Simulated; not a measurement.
# Ti4Fe6, PBE: a self-consistent calculation at fixed positions

Program: an electronic-structure code (development build), plane waves with its own PAW datasets. The cell is a known structure type with other elements put in, at an estimated volume. It was generated, and needn't be a real material.

## Input

Lengths are in Å, energies in eV and positions fractional. Keys for the starting density, mixing and convergence are left out.

```yaml
crystal:
  lattice:
    - [0.0, 6.266864, 2.504468]
    - [4.302746, 0.0, 2.504468]
    - [4.302746, 0.0, -2.504468]
  atoms:
    - { symbol: Ti, position: [0.108, 0.125, 0.233], spin: 1.0 }
    - { symbol: Ti, position: [0.892, 0.875, 0.767], spin: 1.0 }
    - { symbol: Ti, position: [0.608, 0.017, 0.125], spin: 1.0 }
    - { symbol: Ti, position: [0.392, 0.483, 0.375], spin: 1.0 }
    - { symbol: Fe, position: [0.0, 0.52, 0.48], spin: 4.0 }
    - { symbol: Fe, position: [0.5, 0.77, 0.73], spin: 4.0 }
    - { symbol: Fe, position: [0.24, 0.567, 0.807], spin: 4.0 }
    - { symbol: Fe, position: [0.76, 0.433, 0.193], spin: 4.0 }
    - { symbol: Fe, position: [0.74, 0.443, 0.683], spin: 4.0 }
    - { symbol: Fe, position: [0.26, 0.057, 0.817], spin: 4.0 }
kpoints:
  mp_grid: { grid: [3, 5, 5], shift: [0.0, 0.0, 0.0] }
magnetization:
  spin_polarized: true
scf:
  occupations: { method: tetrahedron }
hamiltonian:
  pseudopotentials: { kind: paw }
  xc: pbe
basis:
  ecutwfc: 420
```

## Result

- Free energy: -36882.1683 eV per cell, -3688.2168 eV per atom (its zero depends on the PAW datasets)
- Valence electrons: 144
- k-points at the start of the run: 24
- Spin: collinear
- Total spin moment of the cell: about 4.0 μB

Electrons near each atom are the smooth valence density's integral over a sphere (radii in Å: Ti 1.40, Fe 1.40). The spheres may overlap, only waves up to 11 Å⁻¹ are summed, and the values aren't ionic charges. The spin moments are the program's own, from other spheres that don't overlap.

| Atom | Electrons | Spin moment, μB |
|---|---|---|
| Ti 1 | 10.97 | -0.33 |
| Ti 2 | 10.97 | -0.34 |
| Ti 3 | 10.97 | -0.33 |
| Ti 4 | 10.97 | -0.34 |
| Fe 5 | 16.38 | 1.28 |
| Fe 6 | 16.38 | 1.28 |
| Fe 7 | 16.33 | 0.87 |
| Fe 8 | 16.34 | 0.87 |
| Fe 9 | 16.33 | 0.87 |
| Fe 10 | 16.34 | 0.87 |

Long-wave Fourier components of the smooth valence density, as its integral over the cell times exp(-iG·r), in electrons:

| h k l | d, Å | Re | Im |
|---|---|---|---|
| 0 0 1 | 4.092 | -3.58 | 23.0 |
| 0 1 0 | 4.092 | -23.0 | 3.58 |
| 1 0 -1 | 4.092 | -23.0 | 3.58 |
| 1 1 0 | 4.092 | -3.58 | -23.0 |
| 1 1 1 | 3.547 | 6.57 | 0.00 |
| 1 -1 -1 | 3.547 | 6.57 | 0.00 |
| 2 0 0 | 3.133 | -16.8 | 0.00 |
| 1 0 1 | 3.006 | 4.16 | -9.05 |
| 1 -1 0 | 3.006 | -9.05 | -4.16 |
| 2 0 -1 | 3.006 | -9.05 | 4.16 |
| 2 1 0 | 3.006 | 4.16 | 9.05 |
| 2 1 1 | 2.533 | -22.6 | 0.00 |
| 2 -1 -1 | 2.533 | 22.6 | 0.00 |
| 0 1 2 | 2.442 | -10.4 | -4.51 |

This state isn't known to be the ground state.
